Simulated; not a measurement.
# C2B4Li4, PBE: a self-consistent calculation at fixed positions

Program: an electronic-structure code (development build), plane waves with its own PAW datasets. The cell is strained, with displaced atoms. It was generated, and needn't be a real material.

## Input

Lengths are in Å, energies in eV and positions fractional. Keys for the starting density, mixing and convergence are left out.

```yaml
crystal:
  lattice:
    - [4.00058, 0.000307, -0.001368]
    - [0.000307, 4.000221, -0.00201]
    - [-0.002348, -0.003451, 6.863359]
  atoms:
    - { symbol: C, position: [0.005111, 0.500636, 0.217881] }
    - { symbol: C, position: [0.50703, 0.003922, 0.763066] }
    - { symbol: B, position: [0.268946, 0.502385, 0.06293] }
    - { symbol: B, position: [0.52259, 0.7773, 0.965757] }
    - { symbol: B, position: [0.756585, 0.558036, 0.051803] }
    - { symbol: B, position: [0.491513, 0.223116, 0.970128] }
    - { symbol: Li, position: [0.990664, 0.023246, 0.512213] }
    - { symbol: Li, position: [0.452811, 0.514766, 0.487925] }
    - { symbol: Li, position: [0.540225, 0.006818, 0.202503] }
    - { symbol: Li, position: [0.969325, 0.509289, 0.79117] }
kpoints:
  mp_grid: { grid: [5, 5, 3], shift: [0.0, 0.0, 0.0] }
magnetization:
  spin_polarized: false
scf:
  occupations: { method: fermi_dirac }
  lower_state_search: "off"
hamiltonian:
  pseudopotentials: { kind: paw }
  xc: pbe
basis:
  ecutwfc: 420
```

## Result

- Free energy: -1938.5183 eV per cell, -193.8518 eV per atom (its zero depends on the PAW datasets)
- Energy extrapolated to zero smearing: -1938.4825 eV per cell
- Valence electrons: 32
- k-points at the start of the run: 38
- Spin: not polarised

Electrons near each atom are the smooth valence density's integral over a sphere (radii in Å: C 1.06, B 1.15, Li 1.40). The spheres may overlap, only waves up to 11 Å⁻¹ are summed, and the values aren't ionic charges.

| Atom | Electrons |
|---|---|
| C 1 | 3.94 |
| C 2 | 3.64 |
| B 3 | 3.82 |
| B 4 | 3.91 |
| B 5 | 3.87 |
| B 6 | 3.51 |
| Li 7 | 2.54 |
| Li 8 | 2.47 |
| Li 9 | 3.51 |
| Li 10 | 2.97 |

Long-wave Fourier components of the smooth valence density, as its integral over the cell times exp(-iG·r), in electrons:

| h k l | d, Å | Re | Im |
|---|---|---|---|
| 0 0 1 | 6.863 | 7.34 | -0.67 |
| 1 0 0 | 4.001 | -3.93 | 0.71 |
| 0 1 0 | 4.000 | -3.10 | 0.62 |
| 0 1 -1 | 3.458 | -2.83 | -2.37 |
| 1 0 -1 | 3.457 | -3.05 | 2.91 |
| 1 0 1 | 3.455 | -3.65 | -1.06 |
| 0 1 1 | 3.454 | -2.69 | 3.87 |
| 0 0 2 | 3.432 | 1.04 | -1.77 |
| 1 1 0 | 2.829 | -5.49 | 0.78 |
| 1 -1 0 | 2.829 | -4.01 | 1.19 |
| 1 1 -1 | 2.617 | -6.55 | -0.02 |
| 1 -1 1 | 2.615 | -3.38 | -1.03 |
| 1 -1 -1 | 2.615 | -5.12 | -0.80 |
| 1 1 1 | 2.614 | -4.92 | -0.06 |

This state isn't known to be the ground state.
